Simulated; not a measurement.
# Ba2Ti2O6, r2SCAN +U: a self-consistent calculation at fixed positions

Program: an electronic-structure code (development build), plane waves with its own PAW datasets. The cell matches entry 2100860 of the Crystallography Open Database, at 1.034 times its volume per atom.

## Input

Lengths are in Å, energies in eV and positions fractional. Keys for the starting density, mixing and convergence are left out.

```yaml
crystal:
  lattice:
    - [4.04447769, 0.0, 0.0]
    - [0.0, 8.08895537, 0.0]
    - [0.0, 0.0, 4.06288098]
  atoms:
    - { symbol: Ba, position: [0.0, 0.0, 0.0] }
    - { symbol: Ba, position: [0.0, 0.5, 0.0] }
    - { symbol: Ti, position: [0.5, 0.25, 0.5] }
    - { symbol: Ti, position: [0.5, 0.75, 0.5] }
    - { symbol: O, position: [0.5, 0.25, 0.0] }
    - { symbol: O, position: [0.5, 0.75, 0.0] }
    - { symbol: O, position: [0.5, 0.0, 0.5] }
    - { symbol: O, position: [0.5, 0.5, 0.5] }
    - { symbol: O, position: [0.0, 0.25, 0.5] }
    - { symbol: O, position: [0.0, 0.75, 0.5] }
kpoints:
  mp_grid: { grid: [5, 3, 5], shift: [0.5, 0.5, 0.0] }
magnetization:
  spin_polarized: true
scf:
  occupations: { method: cold, width: 0.0826 }
hamiltonian:
  pseudopotentials: { kind: paw }
  xc: r2scan
  hubbard:
    projectors: all-electron-ortho-atomic
    sites: [{ species: Ti, l: d, u: 3.12, j: 0.51 }]
basis:
  ecutwfc: 500
```

## Result

- Free energy: -20363.0420 eV per cell, -2036.3042 eV per atom (its zero depends on the PAW datasets)
- Energy extrapolated to zero smearing: -20363.0420 eV per cell
- Valence electrons: 80
- k-points at the start of the run: 18
- Spin: collinear, with every site's spin moment under 0.01 μB

Electrons near each atom are the smooth valence density's integral over a sphere (radii in Å: Ba 1.40, Ti 1.40, O 0.95). The spheres may overlap, only waves up to 11 Å⁻¹ are summed, and the values aren't ionic charges.

| Atom | Electrons |
|---|---|
| Ba 1 | 7.41 |
| Ba 2 | 7.41 |
| Ti 3 | 11.37 |
| Ti 4 | 11.37 |
| O 5 | 5.73 |
| O 6 | 5.73 |
| O 7 | 5.73 |
| O 8 | 5.73 |
| O 9 | 5.73 |
| O 10 | 5.73 |

Long-wave Fourier components of the smooth valence density, as its integral over the cell times exp(-iG·r), in electrons:

| h k l | d, Å | Re | Im |
|---|---|---|---|
| 0 0 1 | 4.063 | -17.0 | 0.00 |
| 1 0 0 | 4.045 | -17.0 | 0.00 |
| 0 2 0 | 4.045 | -17.0 | 0.00 |
| 1 0 1 | 2.866 | 11.0 | 0.00 |
| 1 0 -1 | 2.866 | 11.0 | 0.00 |
| 0 2 1 | 2.866 | 11.0 | 0.00 |
| 0 2 -1 | 2.866 | 11.0 | 0.00 |
| 1 2 0 | 2.860 | 11.0 | 0.00 |
| 1 -2 0 | 2.860 | 11.0 | 0.00 |
| 1 2 1 | 2.339 | 14.6 | 0.00 |
| 1 2 -1 | 2.339 | 14.6 | 0.00 |
| 1 -2 1 | 2.339 | 14.6 | 0.00 |
| 1 -2 -1 | 2.339 | 14.6 | 0.00 |
| 0 0 2 | 2.031 | 30.4 | 0.00 |

This state isn't known to be the ground state.
